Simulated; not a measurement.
# F12Ti2Ag2, PBE: a self-consistent calculation at fixed positions

Program: an electronic-structure code (development build), plane waves with its own PAW datasets. The cell is strained, with displaced atoms. It was generated, and needn't be a real material.

## Input

Lengths are in Å, energies in eV and positions fractional. Keys for the starting density, mixing and convergence are left out.

```yaml
crystal:
  lattice:
    - [5.16069, 2.911202, -4.880232]
    - [-2.497617, 4.567619, -0.004928]
    - [2.441871, 1.452192, 4.775028]
  atoms:
    - { symbol: F, position: [0.430319, 0.281027, 0.153213] }
    - { symbol: F, position: [0.934598, 0.784844, 0.66761] }
    - { symbol: F, position: [0.079034, 0.198652, 0.353509] }
    - { symbol: F, position: [0.559523, 0.746235, 0.831843] }
    - { symbol: Ti, position: [0.999933, 0.498395, 0.492523] }
    - { symbol: Ti, position: [0.495319, 0.004245, 0.984103] }
    - { symbol: F, position: [0.267992, 0.877717, 0.99956] }
    - { symbol: F, position: [0.773381, 0.384029, 0.501831] }
    - { symbol: F, position: [0.231914, 0.6094, 0.493466] }
    - { symbol: F, position: [0.731005, 0.125442, 0.994871] }
    - { symbol: F, position: [0.060633, 0.336068, 0.786213] }
    - { symbol: F, position: [0.568639, 0.839224, 0.307267] }
    - { symbol: F, position: [0.434959, 0.190404, 0.710808] }
    - { symbol: F, position: [0.933409, 0.675949, 0.193762] }
    - { symbol: Ag, position: [0.001279, 0.994943, 0.011305] }
    - { symbol: Ag, position: [0.491626, 0.506579, 0.506443] }
kpoints:
  mp_grid: { grid: [3, 4, 4], shift: [0.5, 0.0, 0.0] }
magnetization:
  spin_polarized: false
scf:
  occupations: { method: fermi_dirac }
  lower_state_search: "off"
hamiltonian:
  pseudopotentials: { kind: paw }
  xc: pbe
basis:
  ecutwfc: 420
```

## Result

- Free energy: -29886.6766 eV per cell, -1867.9173 eV per atom (its zero depends on the PAW datasets)
- Energy extrapolated to zero smearing: -29886.5078 eV per cell
- Valence electrons: 146
- k-points at the start of the run: 26
- Spin: not polarised

Electrons near each atom are the smooth valence density's integral over a sphere (radii in Å: F 0.96, Ti 1.40, Ag 1.40). The spheres may overlap, only waves up to 11 Å⁻¹ are summed, and the values aren't ionic charges.

| Atom | Electrons |
|---|---|
| F 1 | 6.72 |
| F 2 | 6.70 |
| F 3 | 6.71 |
| F 4 | 6.79 |
| Ti 5 | 12.45 |
| Ti 6 | 12.92 |
| F 7 | 6.72 |
| F 8 | 6.71 |
| F 9 | 6.74 |
| F 10 | 6.70 |
| F 11 | 6.72 |
| F 12 | 6.68 |
| F 13 | 6.77 |
| F 14 | 6.73 |
| Ag 15 | 17.93 |
| Ag 16 | 17.94 |

Long-wave Fourier components of the smooth valence density, as the integral over the cell of the density times exp(-iG·r), in electrons:

| h k l | d, Å | Re | Im |
|---|---|---|---|
| 1 0 0 | 7.587 | 0.05 | -1.92 |
| 0 0 1 | 5.491 | -0.46 | 1.25 |
| 0 1 0 | 5.205 | 1.05 | 0.50 |
| 1 0 -1 | 4.809 | 3.72 | 3.44 |
| 1 1 0 | 4.319 | 1.75 | 1.79 |
| 1 -1 0 | 4.265 | 6.01 | 0.45 |
| 1 0 1 | 4.158 | 4.20 | -2.03 |
| 0 1 1 | 3.815 | 57.7 | -0.81 |
| 2 0 0 | 3.793 | 53.6 | 2.11 |
| 0 1 -1 | 3.741 | 55.5 | 1.21 |
| 1 -1 -1 | 3.547 | -0.47 | -2.36 |
| 1 1 -1 | 3.517 | 0.38 | 3.25 |
| 2 0 -1 | 3.370 | 1.14 | -1.34 |
| 1 1 1 | 3.284 | 0.20 | 0.70 |

This state isn't known to be the ground state.
